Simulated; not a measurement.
# Sr2Ga2H2Si2, PBE: a self-consistent calculation at fixed positions

Program: an electronic-structure code (development build), plane waves with its own PAW datasets. The cell is strained, with displaced atoms. It was generated, and needn't be a real material.

## Input

Lengths are in Å, energies in eV and positions fractional. Keys for the starting density, mixing and convergence are left out.

```yaml
crystal:
  lattice:
    - [6.306569, 3.689807, 0.139801]
    - [-2.18435, 3.832112, 0.056379]
    - [0.049822, 0.106525, 4.803576]
  atoms:
    - { symbol: Sr, position: [0.986063, 0.973424, 0.006313] }
    - { symbol: Sr, position: [0.46848, 0.484141, 0.020189] }
    - { symbol: Ga, position: [0.313863, 0.029166, 0.597296] }
    - { symbol: Ga, position: [0.855376, 0.491917, 0.536332] }
    - { symbol: H, position: [0.30083, 0.997401, 0.850635] }
    - { symbol: H, position: [0.850443, 0.483995, 0.88218] }
    - { symbol: Si, position: [0.15384, 0.467993, 0.439719] }
    - { symbol: Si, position: [0.649636, 0.030077, 0.449703] }
kpoints:
  mp_grid: { grid: [3, 4, 4], shift: [0.5, 0.5, 0.0] }
magnetization:
  spin_polarized: false
scf:
  occupations: { method: fermi_dirac }
  lower_state_search: "off"
hamiltonian:
  pseudopotentials: { kind: paw }
  xc: pbe
basis:
  ecutwfc: 420
```

## Result

- Free energy: -15958.3312 eV per cell, -1994.7914 eV per atom (its zero depends on the PAW datasets)
- Energy extrapolated to zero smearing: -15958.3287 eV per cell
- Valence electrons: 56
- k-points at the start of the run: 24
- Spin: not polarised

Electrons near each atom are the smooth valence density's integral over a sphere (radii in Å: Sr 1.40, Ga 1.40, H 0.66, Si 1.40). The spheres may overlap, only waves up to 11 Å⁻¹ are summed, and the values aren't ionic charges.

| Atom | Electrons |
|---|---|
| Sr 1 | 8.06 |
| Sr 2 | 8.03 |
| Ga 3 | 12.68 |
| Ga 4 | 12.30 |
| H 5 | 0.95 |
| H 6 | 0.68 |
| Si 7 | 3.45 |
| Si 8 | 3.17 |

Long-wave Fourier components of the smooth valence density, as its integral over the cell times exp(-iG·r), in electrons:

| h k l | d, Å | Re | Im |
|---|---|---|---|
| 1 0 0 | 7.302 | 3.04 | -2.66 |
| 0 0 1 | 4.800 | -9.38 | 7.19 |
| 0 1 0 | 4.410 | -0.23 | -3.06 |
| 1 0 1 | 4.085 | 1.09 | -1.04 |
| 1 0 -1 | 3.941 | -5.99 | -0.47 |
| 1 1 0 | 3.792 | -3.07 | -12.0 |
| 1 -1 0 | 3.757 | -0.22 | -15.8 |
| 2 0 0 | 3.651 | -0.76 | 17.9 |
| 0 1 1 | 3.291 | 2.41 | 6.58 |
| 0 1 -1 | 3.205 | 0.54 | -1.19 |
| 1 1 1 | 3.040 | 27.0 | 8.78 |
| 1 -1 -1 | 2.962 | 8.72 | 14.9 |
| 2 0 1 | 2.962 | 9.03 | -13.9 |
| 1 -1 1 | 2.955 | 25.0 | 8.33 |

This state isn't known to be the ground state.
